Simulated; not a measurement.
# As7SbLa4Ag4, a composed functional: a self-consistent calculation at fixed positions

Program: an electronic-structure code (development build), plane waves with its own PAW datasets. The cell is a crystal's, with a point defect. It was generated, and needn't be a real material.

## Input

Lengths are in Å, energies in eV and positions fractional. Keys for the starting density, mixing and convergence are left out.

```yaml
crystal:
  lattice:
    - [21.679591, -0.520918, 0.072997]
    - [-0.099289, 4.103806, -0.052093]
    - [0.014127, -0.052891, 4.028621]
  atoms:
    - { symbol: As, position: [0.002895, 0.245091, 0.196131] }
    - { symbol: As, position: [0.502234, 0.744897, 0.705256] }
    - { symbol: As, position: [0.504362, 0.254084, 0.309311] }
    - { symbol: Sb, position: [0.996599, 0.742719, 0.799036] }
    - { symbol: La, position: [0.116801, 0.243514, 0.726767] }
    - { symbol: La, position: [0.385106, 0.757389, 0.22745] }
    - { symbol: La, position: [0.617969, 0.266343, 0.767293] }
    - { symbol: La, position: [0.883348, 0.73976, 0.28165] }
    - { symbol: Ag, position: [0.247709, 0.238879, 0.217232] }
    - { symbol: Ag, position: [0.250502, 0.736156, 0.701929] }
    - { symbol: Ag, position: [0.75118, 0.253368, 0.285871] }
    - { symbol: Ag, position: [0.74798, 0.741121, 0.775327] }
    - { symbol: As, position: [0.339549, 0.255117, 0.717464] }
    - { symbol: As, position: [0.160096, 0.759638, 0.237921] }
    - { symbol: As, position: [0.837565, 0.264757, 0.767114] }
    - { symbol: As, position: [0.658088, 0.748785, 0.278358] }
kpoints:
  mp_grid: { grid: [1, 5, 5], shift: [0.5, 0.0, 0.0] }
magnetization:
  spin_polarized: false
scf:
  occupations: { method: fermi_dirac }
  lower_state_search: "off"
hamiltonian:
  pseudopotentials: { kind: paw }
  xc: { exchange: pbe, correlation: pbe }
basis:
  ecutwfc: 420
```

## Result

- Free energy: -95852.3303 eV per cell, -5990.7706 eV per atom (its zero depends on the PAW datasets)
- Energy extrapolated to zero smearing: -95852.2960 eV per cell
- Valence electrons: 240
- k-points at the start of the run: 13
- Spin: not polarised

Electrons near each atom are the smooth valence density's integral over a sphere (radii in Å: As 1.40, Sb 1.40, La 1.40, Ag 1.40). The spheres may overlap, only waves up to 11 Å⁻¹ are summed, and the values aren't ionic charges.

| Atom | Electrons |
|---|---|
| As 1 | 14.14 |
| As 2 | 13.99 |
| As 3 | 13.99 |
| Sb 4 | 13.27 |
| La 5 | 8.28 |
| La 6 | 8.24 |
| La 7 | 8.28 |
| La 8 | 8.28 |
| Ag 9 | 18.10 |
| Ag 10 | 18.10 |
| Ag 11 | 18.11 |
| Ag 12 | 18.10 |
| As 13 | 14.14 |
| As 14 | 14.17 |
| As 15 | 14.17 |
| As 16 | 14.16 |

Long-wave Fourier components of the smooth valence density, as its integral over the cell times exp(-iG·r), in electrons:

| h k l | d, Å | Re | Im |
|---|---|---|---|
| 1 0 0 | 21.660 | -0.28 | 0.81 |
| 2 0 0 | 10.830 | -36.3 | -2.14 |
| 3 0 0 | 7.220 | -0.91 | 1.55 |
| 4 0 0 | 5.415 | 54.0 | -1.32 |
| 5 0 0 | 4.332 | 1.14 | 2.12 |
| 0 1 0 | 4.099 | -3.63 | -0.90 |
| 1 -1 0 | 4.064 | 1.02 | -1.76 |
| 0 0 1 | 4.028 | -5.63 | -0.56 |
| 1 1 0 | 3.993 | 0.54 | -4.78 |
| 1 0 1 | 3.964 | 14.4 | -1.03 |
| 1 0 -1 | 3.955 | 16.9 | 2.09 |
| 2 -1 0 | 3.896 | -17.2 | -1.58 |
| 2 0 1 | 3.782 | -17.5 | -1.02 |
| 2 1 0 | 3.774 | 19.3 | -1.75 |

This state isn't known to be the ground state.
